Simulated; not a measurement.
# Sb8Mn8, PBE: a self-consistent calculation at fixed positions

Program: an electronic-structure code (development build), plane waves with its own PAW datasets. The cell is disordered. It was generated, and needn't be a real material.

## Input

Lengths are in Å, energies in eV and positions fractional. Keys for the starting density, mixing and convergence are left out.

```yaml
crystal:
  lattice:
    - [6.910028, 1.726937, -1.197239]
    - [0.178635, 7.177676, -0.888461]
    - [0.035795, 0.192961, 7.219113]
  atoms:
    - { symbol: Sb, position: [0.46926, 0.581702, 0.076096] }
    - { symbol: Sb, position: [0.452598, 0.212388, 0.916693] }
    - { symbol: Sb, position: [0.644368, 0.746778, 0.837173] }
    - { symbol: Sb, position: [0.0196, 0.431009, 0.800869] }
    - { symbol: Sb, position: [0.013751, 0.783441, 0.005342] }
    - { symbol: Sb, position: [0.864431, 0.381429, 0.322038] }
    - { symbol: Sb, position: [0.060296, 0.677758, 0.37951] }
    - { symbol: Sb, position: [0.672886, 0.043449, 0.620199] }
    - { symbol: Mn, position: [0.336083, 0.539975, 0.692464] }
    - { symbol: Mn, position: [0.210976, 0.167617, 0.163517] }
    - { symbol: Mn, position: [0.848129, 0.188016, 0.95821] }
    - { symbol: Mn, position: [0.255707, 0.18509, 0.550804] }
    - { symbol: Mn, position: [0.238869, 0.935743, 0.816029] }
    - { symbol: Mn, position: [0.531776, 0.732036, 0.445204] }
    - { symbol: Mn, position: [0.492375, 0.344956, 0.370865] }
    - { symbol: Mn, position: [0.754164, 0.001963, 0.246862] }
kpoints:
  mp_grid: { grid: [3, 3, 3], shift: [0.5, 0.0, 0.0] }
magnetization:
  spin_polarized: false
scf:
  occupations: { method: fermi_dirac }
  lower_state_search: "off"
hamiltonian:
  pseudopotentials: { kind: paw }
  xc: pbe
basis:
  ecutwfc: 420
```

## Result

- Free energy: -83049.0540 eV per cell, -5190.5659 eV per atom (its zero depends on the PAW datasets)
- Energy extrapolated to zero smearing: -83048.4229 eV per cell
- Valence electrons: 240
- k-points at the start of the run: 14
- Spin: not polarised

Electrons near each atom are the smooth valence density's integral over a sphere (radii in Å: Sb 1.40, Mn 1.40). The spheres may overlap, only waves up to 11 Å⁻¹ are summed, and the values aren't ionic charges.

| Atom | Electrons |
|---|---|
| Sb 1 | 13.14 |
| Sb 2 | 13.20 |
| Sb 3 | 13.18 |
| Sb 4 | 13.09 |
| Sb 5 | 13.20 |
| Sb 6 | 13.06 |
| Sb 7 | 13.01 |
| Sb 8 | 13.14 |
| Mn 9 | 14.23 |
| Mn 10 | 14.05 |
| Mn 11 | 14.24 |
| Mn 12 | 14.17 |
| Mn 13 | 14.13 |
| Mn 14 | 14.03 |
| Mn 15 | 14.17 |
| Mn 16 | 14.11 |

Long-wave Fourier components of the smooth valence density, as its integral over the cell times exp(-iG·r), in electrons:

| h k l | d, Å | Re | Im |
|---|---|---|---|
| 0 0 1 | 7.124 | 8.31 | 5.27 |
| 0 1 0 | 6.932 | 0.66 | -13.0 |
| 1 0 0 | 6.869 | -14.9 | -7.71 |
| 1 1 0 | 5.714 | -2.90 | 11.2 |
| 1 0 -1 | 5.312 | -1.13 | 10.3 |
| 0 1 -1 | 5.112 | 18.8 | -4.79 |
| 1 1 -1 | 4.843 | 10.4 | 5.78 |
| 0 1 1 | 4.836 | 2.19 | 3.99 |
| 1 0 1 | 4.645 | 34.3 | -4.15 |
| 1 -1 0 | 4.328 | 10.2 | 13.3 |
| 1 1 1 | 4.151 | 21.4 | -16.5 |
| 1 -1 -1 | 3.783 | 13.5 | 1.99 |
| 1 -1 1 | 3.620 | -4.50 | -17.2 |
| 0 0 2 | 3.562 | -2.47 | 30.5 |

This state isn't known to be the ground state.
